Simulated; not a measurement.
# Se4Lu4, PBE: a self-consistent calculation at fixed positions

Program: an electronic-structure code (development build), plane waves with its own PAW datasets. The cell is a known structure type with other elements put in, then strained and with its atoms displaced. It was generated, and needn't be a real material.

## Input

Lengths are in Å, energies in eV and positions fractional. Keys for the starting density, mixing and convergence are left out.

```yaml
crystal:
  lattice:
    - [6.70089, 0.004193, -0.007042]
    - [0.002371, 3.804168, 0.001788]
    - [-0.007007, 0.003146, 6.670258]
  atoms:
    - { symbol: Se, position: [0.221039, 0.260325, 0.425211] }
    - { symbol: Se, position: [0.292173, 0.758585, 0.936935] }
    - { symbol: Se, position: [0.738188, 0.229408, 0.079131] }
    - { symbol: Se, position: [0.780608, 0.746556, 0.599306] }
    - { symbol: Lu, position: [0.030713, 0.204863, 0.83521] }
    - { symbol: Lu, position: [0.484757, 0.777203, 0.288686] }
    - { symbol: Lu, position: [0.519712, 0.262509, 0.681278] }
    - { symbol: Lu, position: [0.004441, 0.738962, 0.18704] }
kpoints:
  mp_grid: { grid: [3, 5, 3], shift: [0.5, 0.0, 0.5] }
magnetization:
  spin_polarized: false
scf:
  occupations: { method: fermi_dirac }
  lower_state_search: "off"
hamiltonian:
  pseudopotentials: { kind: paw }
  xc: pbe
basis:
  ecutwfc: 420
```

## Result

- Free energy: -80815.4771 eV per cell, -10101.9346 eV per atom (its zero depends on the PAW datasets)
- Energy extrapolated to zero smearing: -80815.3696 eV per cell
- Valence electrons: 164
- k-points at the start of the run: 23
- Spin: not polarised

Electrons near each atom are the smooth valence density's integral over a sphere (radii in Å: Se 1.40, Lu 1.40). The spheres may overlap, only waves up to 11 Å⁻¹ are summed, and the values aren't ionic charges.

| Atom | Electrons |
|---|---|
| Se 1 | 15.28 |
| Se 2 | 15.42 |
| Se 3 | 15.34 |
| Se 4 | 15.26 |
| Lu 5 | 23.20 |
| Lu 6 | 23.08 |
| Lu 7 | 23.11 |
| Lu 8 | 23.20 |

Long-wave Fourier components of the smooth valence density, as its integral over the cell times exp(-iG·r), in electrons:

| h k l | d, Å | Re | Im |
|---|---|---|---|
| 1 0 0 | 6.701 | 0.43 | -3.93 |
| 0 0 1 | 6.670 | 6.85 | -2.27 |
| 1 0 -1 | 4.732 | 27.8 | -1.21 |
| 1 0 1 | 4.722 | 20.3 | -2.77 |
| 0 1 0 | 3.804 | 7.09 | 0.67 |
| 2 0 0 | 3.350 | 27.4 | -4.49 |
| 0 0 2 | 3.335 | -24.3 | -5.45 |
| 1 1 0 | 3.310 | 2.63 | -0.95 |
| 1 -1 0 | 3.306 | 0.60 | 0.89 |
| 0 1 1 | 3.306 | 48.4 | 3.82 |
| 0 1 -1 | 3.303 | -38.8 | 1.90 |
| 2 0 -1 | 2.997 | -1.78 | 4.26 |
| 2 0 1 | 2.991 | 7.53 | -2.08 |
| 1 0 -2 | 2.988 | -34.9 | -8.23 |

This state isn't known to be the ground state.
